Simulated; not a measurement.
# AgBiSe2, a composed functional: a self-consistent calculation at fixed positions

Program: an electronic-structure code (development build), plane waves with its own PAW datasets. The cell is strained, with displaced atoms. It was generated, and needn't be a real material.

## Input

Lengths are in Å, energies in eV and positions fractional. Keys for the starting density, mixing and convergence are left out.

```yaml
crystal:
  lattice:
    - [1.282629, -3.942715, -0.023051]
    - [-0.013246, 2.136743, -3.506668]
    - [5.706862, 3.848513, -0.008623]
  atoms:
    - { symbol: Ag, position: [0.987745, 0.973488, 0.000291] }
    - { symbol: Bi, position: [0.513343, 0.513265, 0.497084] }
    - { symbol: Se, position: [0.269952, 0.750827, 0.785847] }
    - { symbol: Se, position: [0.738458, 0.267348, 0.232414] }
kpoints:
  mp_grid: { grid: [3, 3, 2], shift: [0, 0, 0] }
magnetization:
  spin_polarized: false
scf:
  occupations: { method: cold, width: 0.0543 }
hamiltonian:
  pseudopotentials: { kind: paw }
  xc:
    exchange: pbe
    correlation: pbe
    exx: [{ coeff: 0.245, omega: 1.167 }, { coeff: 0.086 }]
basis:
  ecutwfc: 420
```

## Result

The hybrid ran on the mesh above. Its free energy and density were then corrected to a 5×5×3 mesh, by adding the change that a PBE run showed between the two meshes.

- Free energy: -30933.0920 eV per cell, -7733.2730 eV per atom (its zero depends on the PAW datasets)
- Valence electrons: 66
- k-points at the start of the run: 10
- Spin: not polarised

Electrons near each atom are the smooth valence density's integral over a sphere (radii in Å: Ag 1.40, Bi 1.40, Se 1.40). The spheres may overlap, only waves up to 11 Å⁻¹ are summed, and the values aren't ionic charges.

| Atom | Electrons |
|---|---|
| Ag 1 | 18.01 |
| Bi 2 | 12.61 |
| Se 3 | 14.99 |
| Se 4 | 15.00 |

Long-wave Fourier components of the smooth valence density, as the integral over the cell of the density times exp(-iG·r), in electrons:

| h k l | d, Å | Re | Im |
|---|---|---|---|
| 0 0 1 | 6.504 | 9.44 | -0.52 |
| 1 0 0 | 3.566 | 2.53 | 1.90 |
| 0 1 0 | 3.516 | 3.52 | 3.15 |
| 1 -1 -1 | 3.492 | 4.47 | -1.10 |
| 1 -1 0 | 3.367 | -0.73 | -1.94 |
| 0 1 1 | 3.363 | -0.84 | 4.32 |
| 1 0 -1 | 3.361 | -0.97 | -0.54 |
| 0 0 2 | 3.252 | 0.34 | 2.75 |
| 1 0 1 | 2.935 | 40.7 | -1.29 |
| 0 1 -1 | 2.879 | 40.2 | 1.32 |
| 1 -1 -2 | 2.851 | 40.0 | 1.67 |
| 1 -1 1 | 2.656 | -1.57 | -1.02 |
| 0 1 2 | 2.642 | -0.91 | 3.14 |
| 1 0 -2 | 2.620 | 0.11 | 1.32 |

This state isn't known to be the ground state.
